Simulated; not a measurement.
# LaS2Tl, PBE: a self-consistent calculation at fixed positions

Program: an electronic-structure code (development build), plane waves with its own PAW datasets. The cell is a known structure type with other elements put in, then strained and with its atoms displaced. It was generated, and needn't be a real material.

## Input

Lengths are in Å, energies in eV and positions fractional. Keys for the starting density, mixing and convergence are left out.

```yaml
crystal:
  lattice:
    - [2.082612, 3.460971, -0.001949]
    - [-1.977559, 3.400319, -0.006788]
    - [-2.003425, 1.103678, 7.587611]
  atoms:
    - { symbol: La, position: [0.956463, 0.050557, 0.005598] }
    - { symbol: S, position: [0.29106, 0.490773, 0.780662] }
    - { symbol: S, position: [0.74904, 0.500925, 0.221675] }
    - { symbol: Tl, position: [0.508417, 0.975122, 0.484014] }
kpoints:
  mp_grid: { grid: [5, 5, 3], shift: [0.5, 0.5, 0.0] }
magnetization:
  spin_polarized: false
scf:
  occupations: { method: fermi_dirac }
  lower_state_search: "off"
hamiltonian:
  pseudopotentials: { kind: paw }
  xc: pbe
basis:
  ecutwfc: 420
```

## Result

- Free energy: -19503.9141 eV per cell, -4875.9785 eV per atom (its zero depends on the PAW datasets)
- Energy extrapolated to zero smearing: -19503.9141 eV per cell
- Valence electrons: 36
- k-points at the start of the run: 38
- Spin: not polarised

Electrons near each atom are the smooth valence density's integral over a sphere (radii in Å: La 1.40, S 1.32, Tl 1.40). The spheres may overlap, only waves up to 11 Å⁻¹ are summed, and the values aren't ionic charges.

| Atom | Electrons |
|---|---|
| La 1 | 8.28 |
| S 2 | 5.35 |
| S 3 | 5.41 |
| Tl 4 | 11.19 |

Long-wave Fourier components of the smooth valence density, as its integral over the cell times exp(-iG·r), in electrons:

| h k l | d, Å | Re | Im |
|---|---|---|---|
| 0 0 1 | 7.591 | -0.43 | -1.44 |
| 0 0 2 | 3.796 | 7.04 | 1.40 |
| 1 0 0 | 3.499 | -4.05 | 1.93 |
| 0 1 1 | 3.407 | -4.05 | -3.69 |
| 1 1 0 | 3.393 | -2.28 | -1.07 |
| 1 0 -1 | 3.380 | 5.88 | 1.08 |
| 0 1 0 | 3.303 | 5.73 | -0.48 |
| 1 1 1 | 3.281 | 6.16 | 1.79 |
| 1 0 1 | 3.007 | 16.0 | 0.57 |
| 0 1 2 | 2.945 | 14.9 | 0.97 |
| 1 1 -1 | 2.941 | 15.9 | -0.50 |
| 1 0 -2 | 2.794 | -4.05 | 2.96 |
| 0 1 -1 | 2.753 | -4.02 | -1.38 |
| 1 1 2 | 2.736 | -4.66 | -2.00 |

This state isn't known to be the ground state.
